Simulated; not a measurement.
# Ho2O8V2, LDA: a self-consistent calculation at fixed positions

Program: an electronic-structure code (development build), plane waves with its own PAW datasets. The cell is strained, with displaced atoms. It was generated, and needn't be a real material.

## Input

Lengths are in Å, energies in eV and positions fractional. Keys for the starting density, mixing and convergence are left out.

```yaml
crystal:
  lattice:
    - [-3.44273722, 3.44835627, 3.05841619]
    - [3.49612306, -3.44606443, 3.11613198]
    - [3.59783772, 3.60116494, -3.05582733]
  atoms:
    - { symbol: Ho, position: [0.00948514, 0.99894134, 0.00686789] }
    - { symbol: Ho, position: [0.74192218, 0.25097533, 0.49802054] }
    - { symbol: O, position: [0.54657257, 0.36202355, 0.20155237] }
    - { symbol: O, position: [0.10279352, 0.40423929, 0.30497538] }
    - { symbol: O, position: [0.16385236, 0.35448396, 0.82053784] }
    - { symbol: O, position: [0.09462865, 0.79064091, 0.68517465] }
    - { symbol: O, position: [0.2010608, 0.8968088, 0.31102437] }
    - { symbol: O, position: [0.64330652, 0.46050918, 0.82239062] }
    - { symbol: O, position: [0.58406079, 0.89687219, 0.68287675] }
    - { symbol: O, position: [0.64734184, 0.83443492, 0.18336367] }
    - { symbol: V, position: [0.50622587, 0.50205024, 0.00740047] }
    - { symbol: V, position: [0.26033228, 0.75621844, 0.50724405] }
kpoints:
  mp_grid: { grid: [4, 4, 4], shift: [0.0, 0.5, 0.5] }
magnetization:
  spin_polarized: false
scf:
  occupations: { method: fermi_dirac }
  lower_state_search: "off"
hamiltonian:
  pseudopotentials: { kind: paw }
  xc: lda
basis:
  ecutwfc: 420
```

## Result

- Free energy: -32369.7371 eV per cell, -2697.4781 eV per atom (its zero depends on the PAW datasets)
- Energy extrapolated to zero smearing: -32368.9720 eV per cell
- Valence electrons: 116
- k-points at the start of the run: 32
- Spin: not polarised

Electrons near each atom are the smooth valence density's integral over a sphere (radii in Å: Ho 1.40, O 0.95, V 1.40). The spheres may overlap, only waves up to 11 Å⁻¹ are summed, and the values aren't ionic charges.

| Atom | Electrons |
|---|---|
| Ho 1 | 18.93 |
| Ho 2 | 18.88 |
| O 3 | 5.83 |
| O 4 | 5.69 |
| O 5 | 5.76 |
| O 6 | 5.78 |
| O 7 | 5.78 |
| O 8 | 5.89 |
| O 9 | 5.88 |
| O 10 | 5.80 |
| V 11 | 16.81 |
| V 12 | 16.22 |

Long-wave Fourier components of the smooth valence density, as its integral over the cell times exp(-iG·r), in electrons:

| h k l | d, Å | Re | Im |
|---|---|---|---|
| 0 0 1 | 5.110 | 0.32 | -1.60 |
| 1 -1 0 | 4.891 | 1.05 | -2.02 |
| 0 1 0 | 4.696 | 3.00 | -2.68 |
| 1 0 0 | 4.644 | 1.76 | 2.64 |
| 0 1 -1 | 4.643 | 3.03 | 3.10 |
| 1 0 -1 | 4.617 | 3.93 | -3.32 |
| 1 -1 -1 | 3.544 | 53.5 | 1.72 |
| 1 -1 1 | 3.522 | 53.0 | -1.66 |
| 1 1 -1 | 3.087 | 0.24 | -0.16 |
| 0 1 1 | 2.876 | -2.33 | -0.33 |
| 1 0 1 | 2.858 | 1.32 | -0.26 |
| 0 1 -2 | 2.839 | -2.56 | 2.54 |
| 1 0 -2 | 2.839 | -1.10 | -0.05 |
| 1 -2 0 | 2.796 | -0.95 | -0.40 |

This state isn't known to be the ground state.
